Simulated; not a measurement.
# Fe4P2, a composed functional: a self-consistent calculation at fixed positions

Program: an electronic-structure code (development build), plane waves with its own PAW datasets. The cell is a known structure type with other elements put in, at an estimated volume. It was generated, and needn't be a real material.

## Input

Lengths are in Å, energies in eV and positions fractional. Keys for the starting density, mixing and convergence are left out.

```yaml
crystal:
  lattice:
    - [0.0, 3.465382, 3.465382]
    - [3.465382, 0.0, 3.465382]
    - [3.465382, 3.465382, 0.0]
  atoms:
    - { symbol: Fe, position: [0.625, 0.625, 0.625] }
    - { symbol: Fe, position: [0.125, 0.625, 0.625] }
    - { symbol: Fe, position: [0.625, 0.625, 0.125] }
    - { symbol: Fe, position: [0.625, 0.125, 0.625] }
    - { symbol: P, position: [0.0, 0.0, 0.0] }
    - { symbol: P, position: [0.25, 0.25, 0.25] }
kpoints:
  mp_grid: { grid: [5, 5, 5], shift: [0.0, 0.0, 0.0] }
magnetization:
  spin_polarized: false
scf:
  occupations: { method: fermi_dirac }
  lower_state_search: "off"
hamiltonian:
  pseudopotentials: { kind: paw }
  xc: { exchange: r2scan, correlation: pbe }
basis:
  ecutwfc: 500
```

## Result

- Free energy: -19451.5896 eV per cell, -3241.9316 eV per atom (its zero depends on the PAW datasets)
- Energy extrapolated to zero smearing: -19451.3358 eV per cell
- Valence electrons: 74
- k-points at the start of the run: 10
- Spin: not polarised

Electrons near each atom are the smooth valence density's integral over a sphere (radii in Å: Fe 1.40, P 1.39). The spheres may overlap, only waves up to 11 Å⁻¹ are summed, and the values aren't ionic charges.

| Atom | Electrons |
|---|---|
| Fe 1 | 15.81 |
| Fe 2 | 15.81 |
| Fe 3 | 15.81 |
| Fe 4 | 15.81 |
| P 5 | 4.15 |
| P 6 | 4.15 |

Long-wave Fourier components of the smooth valence density, as its integral over the cell times exp(-iG·r), in electrons:

| h k l | d, Å | Re | Im |
|---|---|---|---|
| 0 0 1 | 4.002 | -15.8 | 15.8 |
| 0 1 0 | 4.002 | -15.8 | 15.8 |
| 1 0 0 | 4.002 | -15.8 | 15.8 |
| 1 1 1 | 4.002 | -15.8 | -15.8 |
| 1 2 1 | 2.450 | 1.90 | 0.00 |
| 2 1 1 | 2.450 | 1.90 | 0.00 |
| 0 1 -1 | 2.450 | 1.90 | 0.00 |
| 1 0 -1 | 2.450 | 1.90 | 0.00 |
| 1 1 2 | 2.450 | 1.90 | 0.00 |
| 1 -1 0 | 2.450 | 1.90 | 0.00 |
| 0 1 2 | 2.090 | 12.7 | 12.7 |
| 0 2 1 | 2.090 | 12.7 | 12.7 |
| 1 0 2 | 2.090 | 12.7 | 12.7 |
| 1 1 -1 | 2.090 | 12.7 | -12.7 |

This state isn't known to be the ground state.
